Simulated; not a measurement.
# Cl6CdPd, a composed functional: a self-consistent calculation at fixed positions

Program: an electronic-structure code (development build), plane waves with its own PAW datasets. The cell is a known structure type with other elements put in, at an estimated volume. It was generated, and needn't be a real material.

## Input

Lengths are in Å, energies in eV and positions fractional. Keys for the starting density, mixing and convergence are left out.

```yaml
crystal:
  lattice:
    - [6.333759, 0.0, 0.0]
    - [-3.16688, 5.485197, 0.0]
    - [-3.16688, 1.828399, 5.980502]
  atoms:
    - { symbol: Cl, position: [0.25, 0.083, 0.751] }
    - { symbol: Cl, position: [0.917, 0.416, 0.751] }
    - { symbol: Cl, position: [0.584, 0.75, 0.751] }
    - { symbol: Cl, position: [0.75, 0.917, 0.249] }
    - { symbol: Cl, position: [0.083, 0.584, 0.249] }
    - { symbol: Cl, position: [0.416, 0.25, 0.249] }
    - { symbol: Cd, position: [0.5, 0.5, 0.5] }
    - { symbol: Pd, position: [0.0, 0.0, 0.0] }
kpoints:
  mp_grid: { grid: [4, 4, 3], shift: [0.0, 0.0, 0.5] }
magnetization:
  spin_polarized: false
scf:
  occupations: { method: cold, width: 0.0508 }
  lower_state_search: "off"
hamiltonian:
  pseudopotentials: { kind: paw }
  xc: { exchange: rpw86, correlation: lyp }
basis:
  ecutwfc: 420
```

## Result

- Free energy: -21895.5619 eV per cell, -2736.9452 eV per atom (its zero depends on the PAW datasets)
- Energy extrapolated to zero smearing: -21895.5619 eV per cell
- Valence electrons: 80
- k-points at the start of the run: 26
- Spin: not polarised

Electrons near each atom are the smooth valence density's integral over a sphere (radii in Å: Cl 1.28, Cd 1.40, Pd 1.40). The spheres may overlap, only waves up to 11 Å⁻¹ are summed, and the values aren't ionic charges.

| Atom | Electrons |
|---|---|
| Cl 1 | 6.08 |
| Cl 2 | 6.08 |
| Cl 3 | 6.08 |
| Cl 4 | 6.08 |
| Cl 5 | 6.08 |
| Cl 6 | 6.08 |
| Cd 7 | 18.63 |
| Pd 8 | 16.79 |

Long-wave Fourier components of the smooth valence density, as its integral over the cell times exp(-iG·r), in electrons:

| h k l | d, Å | Re | Im |
|---|---|---|---|
| 0 0 1 | 5.981 | -1.67 | 0.00 |
| 0 1 0 | 5.245 | -1.90 | 0.00 |
| 1 0 0 | 5.245 | -1.90 | 0.00 |
| 1 -1 -1 | 5.245 | -1.90 | 0.00 |
| 0 1 1 | 4.680 | 31.0 | 0.00 |
| 1 -1 0 | 4.680 | 31.0 | 0.00 |
| 1 0 -1 | 4.680 | 31.0 | 0.00 |
| 0 1 -1 | 3.472 | 27.0 | 0.00 |
| 1 0 1 | 3.472 | 27.0 | 0.00 |
| 1 -1 -2 | 3.472 | 27.0 | 0.00 |
| 2 -1 -1 | 3.167 | 14.7 | 0.00 |
| 1 1 0 | 3.167 | 14.7 | 0.00 |
| 1 -2 -1 | 3.167 | 14.7 | 0.00 |
| 0 1 2 | 3.003 | -2.00 | 0.00 |

This state isn't known to be the ground state.
